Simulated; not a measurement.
# NaTe, r2SCAN: a self-consistent calculation at fixed positions

Program: an electronic-structure code (development build), plane waves with its own PAW datasets. The cell is a known structure type with other elements put in, at an estimated volume. It was generated, and needn't be a real material.

## Input

Lengths are in Å, energies in eV and positions fractional. Keys for the starting density, mixing and convergence are left out.

```yaml
crystal:
  lattice:
    - [0.0, 2.841879, 2.841879]
    - [2.841879, 0.0, 2.841879]
    - [2.841879, 2.841879, 0.0]
  atoms:
    - { symbol: Na, position: [0.0, 0.0, 0.0] }
    - { symbol: Te, position: [0.5, 0.5, 0.5] }
kpoints:
  mp_grid: { grid: [6, 6, 6], shift: [0.0, 0.0, 0.0] }
magnetization:
  spin_polarized: false
scf:
  occupations: { method: gaussian, width: 0.023 }
  lower_state_search: "off"
hamiltonian:
  pseudopotentials: { kind: paw }
  xc: r2scan
basis:
  ecutwfc: 500
```

## Result

- Free energy: -8483.8742 eV per cell, -4241.9371 eV per atom (its zero depends on the PAW datasets)
- Energy extrapolated to zero smearing: -8483.8735 eV per cell
- Valence electrons: 25
- k-points at the start of the run: 16
- Spin: not polarised

Electrons near each atom are the smooth valence density's integral over a sphere (radii in Å: Na 1.40, Te 1.40). The spheres may overlap, only waves up to 11 Å⁻¹ are summed, and the values aren't ionic charges.

| Atom | Electrons |
|---|---|
| Na 1 | 8.58 |
| Te 2 | 14.17 |

Long-wave Fourier components of the smooth valence density, as its integral over the cell times exp(-iG·r), in electrons:

| h k l | d, Å | Re | Im |
|---|---|---|---|
| 0 1 0 | 3.281 | -3.23 | 0.00 |
| 1 0 0 | 3.281 | -3.23 | 0.00 |
| 0 0 1 | 3.281 | -3.23 | 0.00 |
| 1 1 1 | 3.281 | -3.23 | 0.00 |
| 0 1 1 | 2.842 | 15.4 | 0.00 |
| 1 0 1 | 2.842 | 15.4 | 0.00 |
| 1 1 0 | 2.842 | 15.4 | 0.00 |
| 1 -1 0 | 2.010 | 11.3 | 0.00 |
| 0 1 -1 | 2.010 | 11.3 | 0.00 |
| 1 0 -1 | 2.010 | 11.3 | 0.00 |
| 1 2 1 | 2.010 | 11.3 | 0.00 |
| 2 1 1 | 2.010 | 11.3 | 0.00 |
| 1 1 2 | 2.010 | 11.3 | 0.00 |
| 1 -1 1 | 1.714 | -0.09 | 0.00 |

This state isn't known to be the ground state.
